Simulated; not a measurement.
# O3PbTi, r2SCAN: a self-consistent calculation at fixed positions

Program: an electronic-structure code (development build), plane waves with its own PAW datasets. The cell is strained, with displaced atoms. It was generated, and needn't be a real material.

## Input

Lengths are in Å, energies in eV and positions fractional. Keys for the starting density, mixing and convergence are left out.

```yaml
crystal:
  lattice:
    - [3.88687292, 0.0665166, -0.0195849]
    - [0.0665166, 3.95150717, -0.0015862]
    - [-0.02074326, -0.00168002, 4.25801453]
  atoms:
    - { symbol: O, position: [0.4986415, 0.00328152, 0.61642819] }
    - { symbol: O, position: [0.00375549, 0.50190305, 0.61053815] }
    - { symbol: O, position: [0.50546226, 0.50496849, 0.13302089] }
    - { symbol: Pb, position: [0.00213874, 0.00541557, 0.00103169] }
    - { symbol: Ti, position: [0.49817812, 0.50511228, 0.5295111] }
kpoints:
  mp_grid: { grid: [5, 5, 4], shift: [0.0, 0.0, 0.5] }
magnetization:
  spin_polarized: false
scf:
  occupations: { method: fermi_dirac }
  lower_state_search: "off"
hamiltonian:
  pseudopotentials: { kind: paw }
  xc: r2scan
basis:
  ecutwfc: 500
```

## Result

- Free energy: -16135.7674 eV per cell, -3227.1535 eV per atom (its zero depends on the PAW datasets)
- Energy extrapolated to zero smearing: -16135.7674 eV per cell
- Valence electrons: 44
- k-points at the start of the run: 50
- Spin: not polarised

Electrons near each atom are the smooth valence density's integral over a sphere (radii in Å: O 0.95, Pb 1.40, Ti 1.40). The spheres may overlap, only waves up to 11 Å⁻¹ are summed, and the values aren't ionic charges.

| Atom | Electrons |
|---|---|
| O 1 | 5.72 |
| O 2 | 5.74 |
| O 3 | 5.77 |
| Pb 4 | 11.79 |
| Ti 5 | 12.18 |

Long-wave Fourier components of the smooth valence density, as the integral over the cell of the density times exp(-iG·r), in electrons:

| h k l | d, Å | Re | Im |
|---|---|---|---|
| 0 0 1 | 4.258 | -3.44 | 4.52 |
| 0 1 0 | 3.950 | -4.33 | 0.07 |
| 1 0 0 | 3.885 | -4.33 | -0.21 |
| 0 1 -1 | 2.897 | 11.1 | -2.41 |
| 0 1 1 | 2.895 | 11.3 | 1.72 |
| 1 0 -1 | 2.884 | 10.7 | -1.62 |
| 1 0 1 | 2.856 | 11.0 | 1.99 |
| 1 1 0 | 2.818 | 9.38 | -0.55 |
| 1 -1 0 | 2.724 | 9.08 | 0.34 |
| 1 1 -1 | 2.358 | 8.31 | 6.23 |
| 1 1 1 | 2.342 | 7.67 | -7.06 |
| 1 -1 -1 | 2.301 | 7.78 | 6.41 |
| 1 -1 1 | 2.288 | 7.69 | -6.55 |
| 0 0 2 | 2.129 | 10.2 | -11.8 |

This state isn't known to be the ground state.
